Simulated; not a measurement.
# La2O8Nb2, a composed functional: a self-consistent calculation at fixed positions

Program: an electronic-structure code (development build), plane waves with its own PAW datasets. The cell matches entry 1525401 of the Crystallography Open Database, at 1.043 times its volume per atom.

## Input

Lengths are in Å, energies in eV and positions fractional. Keys for the starting density, mixing and convergence are left out.

```yaml
crystal:
  lattice:
    - [-3.01418225, 5.85310307, 2.63842498]
    - [2.63870897, -5.85310307, 2.63842498]
    - [3.01418225, 5.85310307, -2.63842498]
  atoms:
    - { symbol: La, position: [0.8794, 0.25, 0.6294] }
    - { symbol: La, position: [0.1206, 0.75, 0.3706] }
    - { symbol: O, position: [0.086, 0.288, 0.2698] }
    - { symbol: O, position: [0.4818, 0.212, 0.798] }
    - { symbol: O, position: [0.914, 0.712, 0.7302] }
    - { symbol: O, position: [0.5182, 0.788, 0.202] }
    - { symbol: O, position: [0.6925, 0.6331, 0.3478] }
    - { symbol: O, position: [0.2147, 0.8669, 0.0594] }
    - { symbol: O, position: [0.3075, 0.3669, 0.6522] }
    - { symbol: O, position: [0.7853, 0.1331, 0.9406] }
    - { symbol: Nb, position: [0.3537, 0.25, 0.1037] }
    - { symbol: Nb, position: [0.6463, 0.75, 0.8963] }
kpoints:
  mp_grid: { grid: [4, 5, 4], shift: [0.5, 0.5, 0.5] }
magnetization:
  spin_polarized: false
scf:
  occupations: { method: fermi_dirac }
  lower_state_search: "off"
hamiltonian:
  pseudopotentials: { kind: paw }
  xc: { exchange: r2scan, correlation: pbesol }
basis:
  ecutwfc: 500
```

## Result

- Free energy: -26271.1987 eV per cell, -2189.2666 eV per atom (its zero depends on the PAW datasets)
- Energy extrapolated to zero smearing: -26271.1987 eV per cell
- Valence electrons: 96
- k-points at the start of the run: 40
- Spin: not polarised

Electrons near each atom are the smooth valence density's integral over a sphere (radii in Å: La 1.40, O 0.95, Nb 1.40). The spheres may overlap, only waves up to 11 Å⁻¹ are summed, and the values aren't ionic charges.

| Atom | Electrons |
|---|---|
| La 1 | 8.08 |
| La 2 | 8.08 |
| O 3 | 5.77 |
| O 4 | 5.77 |
| O 5 | 5.77 |
| O 6 | 5.77 |
| O 7 | 5.78 |
| O 8 | 5.78 |
| O 9 | 5.78 |
| O 10 | 5.78 |
| Nb 11 | 12.05 |
| Nb 12 | 12.05 |

Long-wave Fourier components of the smooth valence density, as its integral over the cell times exp(-iG·r), in electrons:

| h k l | d, Å | Re | Im |
|---|---|---|---|
| 1 -1 1 | 5.853 | 6.30 | 0.00 |
| 0 0 1 | 5.080 | 11.4 | 0.00 |
| 1 -1 0 | 5.080 | 11.4 | 0.00 |
| 0 1 -1 | 4.811 | 4.35 | 0.00 |
| 1 0 0 | 4.811 | -4.35 | 0.00 |
| 0 1 -2 | 3.301 | 24.7 | 0.00 |
| 2 -1 0 | 3.301 | -24.7 | 0.00 |
| 1 -1 2 | 3.209 | -6.24 | 0.00 |
| 2 -2 1 | 3.209 | -6.24 | 0.00 |
| 1 0 1 | 3.142 | -21.8 | 0.00 |
| 1 -2 1 | 3.142 | 21.8 | 0.00 |
| 1 -2 2 | 3.137 | 9.89 | 0.00 |
| 2 -1 1 | 3.137 | -9.89 | 0.00 |
| 2 -2 2 | 2.927 | 0.14 | 0.00 |

This state isn't known to be the ground state.
